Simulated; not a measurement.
# Cr2S4Li2, PBE +U: a self-consistent calculation at fixed positions

Program: an electronic-structure code (development build), plane waves with its own PAW datasets. The cell is strained, with displaced atoms. It was generated, and needn't be a real material.

## Input

Lengths are in Å, energies in eV and positions fractional. Keys for the starting density, mixing and convergence are left out.

```yaml
crystal:
  lattice:
    - [5.318474, 2.957522, -0.061326]
    - [-1.791589, 2.990023, -0.018536]
    - [-0.037268, -0.058799, 6.077174]
  atoms:
    - { symbol: Cr, position: [5.1e-05, 0.973423, 0.992358] }
    - { symbol: Cr, position: [0.501165, 0.512318, 0.982351] }
    - { symbol: S, position: [0.145381, 0.483416, 0.237054] }
    - { symbol: S, position: [0.648508, 0.002699, 0.250802] }
    - { symbol: S, position: [0.345008, 0.002432, 0.81063] }
    - { symbol: S, position: [0.850503, 0.507466, 0.7807] }
    - { symbol: Li, position: [0.993621, 0.970899, 0.491704] }
    - { symbol: Li, position: [0.516598, 0.49874, 0.499377] }
kpoints:
  mp_grid: { grid: [3, 5, 3], shift: [0.0, 0.0, 0.5] }
magnetization:
  spin_polarized: true
scf:
  occupations: { method: cold, width: 0.0933 }
hamiltonian:
  pseudopotentials: { kind: paw }
  xc: pbe
  hubbard:
    projectors: all-electron-ortho-atomic
    sites:
      - { species: Cr, l: d, u_eff: 5.27 }
      - { species: S, l: p, u_eff: 0.0 }
    v: [{ species: [Cr, S], l: [d, p], v: 1.57, r_cut: 2.666 }]
basis:
  ecutwfc: 420
```

## Result

- Free energy: -10776.7368 eV per cell, -1347.0921 eV per atom (its zero depends on the PAW datasets)
- Energy extrapolated to zero smearing: -10776.7368 eV per cell
- Valence electrons: 58
- k-points at the start of the run: 23
- Spin: collinear
- Total spin moment of the cell: about 6.0 μB

Electrons near each atom are the smooth valence density's integral over a sphere (radii in Å: Cr 1.40, S 1.32, Li 1.40). The spheres may overlap, only waves up to 11 Å⁻¹ are summed, and the values aren't ionic charges. The spin moments are the program's own, from other spheres that don't overlap.

| Atom | Electrons | Spin moment, μB |
|---|---|---|
| Cr 1 | 13.41 | 2.77 |
| Cr 2 | 13.43 | 2.77 |
| S 3 | 5.40 | -0.13 |
| S 4 | 5.39 | -0.10 |
| S 5 | 5.59 | -0.12 |
| S 6 | 5.51 | -0.11 |
| Li 7 | 2.76 | -0.01 |
| Li 8 | 2.74 | 0.00 |

Long-wave Fourier components of the smooth valence density, as the integral over the cell of the density times exp(-iG·r), in electrons:

| h k l | d, Å | Re | Im |
|---|---|---|---|
| 1 0 0 | 6.081 | 0.23 | 0.43 |
| 0 0 1 | 6.076 | 22.9 | 1.26 |
| 1 0 -1 | 4.343 | -0.09 | -0.55 |
| 1 0 1 | 4.255 | -0.16 | -1.77 |
| 0 1 0 | 3.484 | -0.12 | 2.56 |
| 1 -1 0 | 3.066 | 16.3 | -1.50 |
| 2 0 0 | 3.041 | 19.2 | -0.46 |
| 0 0 2 | 3.038 | 12.3 | 5.75 |
| 0 1 -1 | 3.037 | 0.80 | 2.79 |
| 0 1 1 | 3.008 | -0.34 | 1.09 |
| 1 1 0 | 2.981 | 15.5 | 0.80 |
| 2 0 -1 | 2.742 | 21.9 | 0.03 |
| 1 0 -2 | 2.740 | -0.40 | 1.46 |
| 1 -1 -1 | 2.738 | 5.83 | -2.81 |

This state isn't known to be the ground state.
